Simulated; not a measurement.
# I2Tm2O2, r2SCAN with spin-orbit coupling: a self-consistent calculation at fixed positions

Program: an electronic-structure code (development build), plane waves with its own PAW datasets. The cell matches entry 2310429 of the Crystallography Open Database, at 1.010 times its volume per atom.

## Input

Lengths are in Å, energies in eV and positions fractional. Keys for the starting density, mixing and convergence are left out.

```yaml
crystal:
  lattice:
    - [3.900356, 0.0, 0.0]
    - [0.0, 3.900356, 0.0]
    - [0.0, 0.0, 9.197496]
  atoms:
    - { symbol: I, position: [0.0, 0.5, 0.68] }
    - { symbol: I, position: [0.5, 0.0, 0.32] }
    - { symbol: Tm, position: [0.0, 0.5, 0.125], spin: 2, spin_axis: [1.0, 0.0, 0.0] }
    - { symbol: Tm, position: [0.5, 0.0, 0.875], spin: 2, spin_axis: [1.0, 0.0, 0.0] }
    - { symbol: O, position: [0.0, 0.0, 0.0] }
    - { symbol: O, position: [0.5, 0.5, 0.0] }
kpoints:
  mp_grid: { grid: [5, 5, 2], shift: [0.5, 0.5, 0.0] }
magnetization:
  noncollinear: true
  spin_orbit: true
scf:
  occupations: { method: fermi_dirac, width: 0.0468 }
hamiltonian:
  pseudopotentials: { kind: paw_fr }
  xc: r2scan
basis:
  ecutwfc: 500
```

## Result

- Free energy: -41980.3833 eV per cell, -6996.7305 eV per atom (its zero depends on the PAW datasets)
- Energy extrapolated to zero smearing: -41980.3772 eV per cell
- Valence electrons: 92
- k-points at the start of the run: 18
- Spin: spinor wavefunctions
- Total spin moment of the cell: about (3.8, 0.0, 0.0) μB

Electrons near each atom are the smooth valence density's integral over a sphere (radii in Å: I 1.40, Tm 1.40, O 0.95). The spheres may overlap, only waves up to 11 Å⁻¹ are summed, and the values aren't ionic charges. The spin moments are the program's own, under a smooth weight round each atom that overlaps its neighbours', so an atom can show some of a neighbour's spin and they needn't add up to the total.

| Atom | Electrons | Spin moment (x, y, z), μB |
|---|---|---|
| I 1 | 15.16 | 0.02, 0.00, 0.00 |
| I 2 | 15.16 | 0.02, 0.00, 0.00 |
| Tm 3 | 20.75 | 1.81, 0.00, 0.00 |
| Tm 4 | 20.75 | 1.81, 0.00, 0.00 |
| O 5 | 5.76 | 0.08, 0.00, 0.00 |
| O 6 | 5.76 | 0.08, 0.00, 0.00 |

Long-wave Fourier components of the smooth valence density, as its integral over the cell times exp(-iG·r), in electrons:

| h k l | d, Å | Re | Im |
|---|---|---|---|
| 0 0 1 | 9.197 | 28.9 | 0.00 |
| 0 0 2 | 4.599 | -6.03 | 0.00 |
| 0 1 1 | 3.591 | 0.00 | 2.98 |
| 0 1 -1 | 3.591 | 0.00 | -2.98 |
| 1 0 1 | 3.591 | 0.00 | -3.03 |
| 1 0 -1 | 3.591 | 0.00 | 3.03 |
| 0 0 3 | 3.066 | 6.84 | 0.00 |
| 0 1 2 | 2.975 | 0.00 | 46.5 |
| 0 1 -2 | 2.975 | 0.00 | -46.5 |
| 1 0 2 | 2.975 | 0.00 | -46.6 |
| 1 0 -2 | 2.975 | 0.00 | 46.6 |
| 1 1 0 | 2.758 | -39.7 | 0.00 |
| 1 -1 0 | 2.758 | -39.7 | 0.00 |
| 1 1 1 | 2.642 | -4.40 | 0.00 |

This state isn't known to be the ground state. An open f shell has many self-consistent states, and a run often ends in a higher one.
